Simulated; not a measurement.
# SiH2F, a composed functional: a self-consistent calculation at fixed positions

Program: an electronic-structure code (development build), plane waves with its own PAW datasets. The system is an isolated atom, molecule or cluster in a periodic box.

## Input

Lengths are in Å, energies in eV and positions fractional. Keys for the starting density, mixing and convergence are left out.

```yaml
crystal:
  lattice:
    - [10.594402, 0.0, 0.0]
    - [0.0, 10.325388, 0.0]
    - [0.0, 0.0, 10.999825]
  atoms:
    - { symbol: Si, position: [0.54120018, 0.536313806, 0.487621425], spin: 1.0 }
    - { symbol: H, position: [0.412442776, 0.579943378, 0.452540087] }
    - { symbol: H, position: [0.537986389, 0.493910523, 0.605377852] }
    - { symbol: F, position: [0.587557224, 0.420056622, 0.394622148] }
kpoints:
  mp_grid: { grid: [1, 1, 1], shift: [0, 0, 0] }
magnetization:
  spin_polarized: true
scf:
  occupations: { method: gaussian, width: 0.0158 }
hamiltonian:
  pseudopotentials: { kind: paw }
  xc:
    exchange: hjs_pbesol
    correlation: pbesol
    exx: { coeff: 0.308, omega: 0.297 }
basis:
  ecutwfc: 420
```

## Result

- Free energy: -1460.8346 eV per cell, -365.2086 eV per atom (its zero depends on the PAW datasets)
- Valence electrons: 13
- k-points at the start of the run: 1
- Spin: collinear
- Total spin moment of the cell: about 1.0 μB

Electrons near each atom are the smooth valence density's integral over a sphere (radii in Å: Si 1.40, H 0.66, F 0.96). The spheres may overlap, only waves up to 11 Å⁻¹ are summed, and the values aren't ionic charges. The spin moments are the program's own, from other spheres that don't overlap.

| Atom | Electrons | Spin moment, μB |
|---|---|---|
| Si 1 | 4.46 | 0.05 |
| H 2 | 0.71 | 0.02 |
| H 3 | 0.79 | 0.02 |
| F 4 | 6.78 | 0.05 |

Long-wave Fourier components of the smooth valence density, as its integral over the cell times exp(-iG·r), in electrons:

| h k l | d, Å | Re | Im |
|---|---|---|---|
| 0 0 1 | 11.000 | -10.7 | -4.29 |
| 1 0 0 | 10.594 | -11.1 | 4.27 |
| 0 1 0 | 10.325 | -11.3 | -2.16 |
| 1 0 1 | 7.631 | 11.1 | 0.18 |
| 1 0 -1 | 7.631 | 7.09 | -6.84 |
| 0 1 1 | 7.528 | 7.42 | 5.06 |
| 0 1 -1 | 7.528 | 11.1 | -2.11 |
| 1 1 0 | 7.394 | 11.4 | -1.89 |
| 1 -1 0 | 7.394 | 7.81 | -5.46 |
| 1 1 1 | 6.137 | -9.46 | -2.38 |
| 1 1 -1 | 6.137 | -9.11 | 5.68 |
| 1 -1 1 | 6.137 | -9.71 | 2.26 |
| 1 -1 -1 | 6.137 | -3.30 | 5.89 |
| 0 0 2 | 5.500 | 5.09 | 6.43 |

This state isn't known to be the ground state.
